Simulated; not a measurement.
# Pb2CoTeO5F, PBE: a self-consistent calculation at fixed positions

Program: an electronic-structure code (development build), plane waves with its own PAW datasets. The cell is a crystal's, with a point defect. It was generated, and needn't be a real material.

## Input

Lengths are in Å, energies in eV and positions fractional. Keys for the starting density, mixing and convergence are left out.

```yaml
crystal:
  lattice:
    - [-2.883236, 2.848644, 4.087743]
    - [2.874061, -2.889311, 4.110018]
    - [2.865508, 2.871583, -4.116508]
  atoms:
    - { symbol: Pb, position: [0.233524, 0.733859, 0.482415] }
    - { symbol: Pb, position: [0.752087, 0.25004, 0.500464] }
    - { symbol: Co, position: [0.997604, 0.996549, 0.002829] }
    - { symbol: Te, position: [0.497474, 0.492543, 0.991732] }
    - { symbol: O, position: [0.256165, 0.243855, 0.511726] }
    - { symbol: F, position: [0.261257, 0.746433, 0.004606] }
    - { symbol: O, position: [0.720901, 0.75, 0.468581] }
    - { symbol: O, position: [0.748487, 0.262421, 0.994841] }
    - { symbol: O, position: [0.261452, 0.255167, 0.003134] }
    - { symbol: O, position: [0.732856, 0.723898, 0.989538] }
kpoints:
  mp_grid: { grid: [4, 4, 5], shift: [0.0, 0.5, 0.5] }
magnetization:
  spin_polarized: false
scf:
  occupations: { method: fermi_dirac }
  lower_state_search: "off"
hamiltonian:
  pseudopotentials: { kind: paw }
  xc: pbe
basis:
  ecutwfc: 420
```

## Result

- Free energy: -39558.0716 eV per cell, -3955.8072 eV per atom (its zero depends on the PAW datasets)
- Energy extrapolated to zero smearing: -39558.0171 eV per cell
- Valence electrons: 98
- k-points at the start of the run: 40
- Spin: not polarised

Electrons near each atom are the smooth valence density's integral over a sphere (radii in Å: Pb 1.40, Co 1.39, Te 1.40, O 0.95, F 0.96). The spheres may overlap, only waves up to 11 Å⁻¹ are summed, and the values aren't ionic charges.

| Atom | Electrons |
|---|---|
| Pb 1 | 11.72 |
| Pb 2 | 11.72 |
| Co 3 | 16.51 |
| Te 4 | 15.16 |
| O 5 | 5.69 |
| F 6 | 6.77 |
| O 7 | 5.68 |
| O 8 | 5.68 |
| O 9 | 5.65 |
| O 10 | 5.69 |

Long-wave Fourier components of the smooth valence density, as its integral over the cell times exp(-iG·r), in electrons:

| h k l | d, Å | Re | Im |
|---|---|---|---|
| 0 1 -1 | 4.713 | -0.78 | 1.54 |
| 1 0 -1 | 4.707 | 1.60 | 0.07 |
| 0 1 0 | 4.697 | 0.11 | 0.49 |
| 1 0 0 | 4.669 | 1.10 | -0.85 |
| 1 1 -1 | 4.099 | 17.8 | -0.86 |
| 1 -1 0 | 4.064 | 16.0 | -0.17 |
| 0 0 1 | 4.039 | 17.8 | -1.08 |
| 0 2 -1 | 2.894 | 25.8 | 1.09 |
| 1 1 -2 | 2.889 | 27.7 | -0.22 |
| 2 0 -1 | 2.878 | 25.6 | 2.20 |
| 1 -1 -1 | 2.870 | 25.5 | -1.87 |
| 1 1 0 | 2.865 | 27.5 | 0.26 |
| 1 -1 1 | 2.860 | 25.9 | -0.49 |
| 1 2 -2 | 2.475 | 1.98 | 2.26 |

This state isn't known to be the ground state.
